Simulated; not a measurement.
# FeKS2O8, PBE: a self-consistent calculation at fixed positions

Program: an electronic-structure code (development build), plane waves with its own PAW datasets. The cell is strained, with displaced atoms. It was generated, and needn't be a real material.

## Input

Lengths are in Å, energies in eV and positions fractional. Keys for the starting density, mixing and convergence are left out.

```yaml
crystal:
  lattice:
    - [3.999409, 2.544817, -0.035083]
    - [4.012442, -2.565393, -0.035282]
    - [0.72312, -0.001985, -7.933428]
  atoms:
    - { symbol: Fe, position: [0.002976, 0.987686, 0.007131] }
    - { symbol: K, position: [0.993009, 0.004221, 0.497567] }
    - { symbol: S, position: [0.375392, 0.377448, 0.791198] }
    - { symbol: S, position: [0.65281, 0.624497, 0.211079] }
    - { symbol: O, position: [0.245563, 0.212346, 0.925082] }
    - { symbol: O, position: [0.765562, 0.770425, 0.057503] }
    - { symbol: O, position: [0.319146, 0.302903, 0.635848] }
    - { symbol: O, position: [0.699004, 0.692569, 0.365874] }
    - { symbol: O, position: [0.727695, 0.253024, 0.818976] }
    - { symbol: O, position: [0.767247, 0.258288, 0.186541] }
    - { symbol: O, position: [0.299317, 0.757455, 0.180912] }
    - { symbol: O, position: [0.229662, 0.728129, 0.820285] }
kpoints:
  mp_grid: { grid: [4, 4, 3], shift: [0.5, 0.0, 0.0] }
magnetization:
  spin_polarized: false
scf:
  occupations: { method: fermi_dirac }
  lower_state_search: "off"
hamiltonian:
  pseudopotentials: { kind: paw }
  xc: pbe
basis:
  ecutwfc: 420
```

## Result

- Free energy: -12357.4490 eV per cell, -1029.7874 eV per atom (its zero depends on the PAW datasets)
- Energy extrapolated to zero smearing: -12357.3440 eV per cell
- Valence electrons: 85
- k-points at the start of the run: 24
- Spin: not polarised

Electrons near each atom are the smooth valence density's integral over a sphere (radii in Å: Fe 1.40, K 1.40, S 1.32, O 0.95). The spheres may overlap, only waves up to 11 Å⁻¹ are summed, and the values aren't ionic charges.

| Atom | Electrons |
|---|---|
| Fe 1 | 16.49 |
| K 2 | 7.82 |
| S 3 | 9.82 |
| S 4 | 9.65 |
| O 5 | 5.93 |
| O 6 | 5.92 |
| O 7 | 6.03 |
| O 8 | 6.07 |
| O 9 | 5.84 |
| O 10 | 5.78 |
| O 11 | 5.86 |
| O 12 | 5.86 |

Long-wave Fourier components of the smooth valence density, as its integral over the cell times exp(-iG·r), in electrons:

| h k l | d, Å | Re | Im |
|---|---|---|---|
| 0 0 1 | 7.927 | 22.0 | -0.25 |
| 0 1 0 | 4.312 | 12.0 | 0.80 |
| 1 0 0 | 4.292 | 10.7 | 0.78 |
| 1 1 0 | 3.986 | 20.7 | 0.42 |
| 0 0 2 | 3.963 | 5.25 | 0.17 |
| 0 1 1 | 3.877 | 24.4 | 0.61 |
| 1 0 1 | 3.862 | 24.1 | -1.32 |
| 1 1 1 | 3.713 | -3.38 | -0.24 |
| 0 1 -1 | 3.705 | -6.24 | 2.53 |
| 1 0 -1 | 3.692 | -7.56 | 0.18 |
| 1 1 -1 | 3.427 | 23.0 | 0.49 |
| 0 1 2 | 3.000 | 20.6 | 0.74 |
| 1 0 2 | 2.993 | 19.9 | 0.03 |
| 1 1 2 | 2.962 | 2.62 | -0.02 |

This state isn't known to be the ground state.
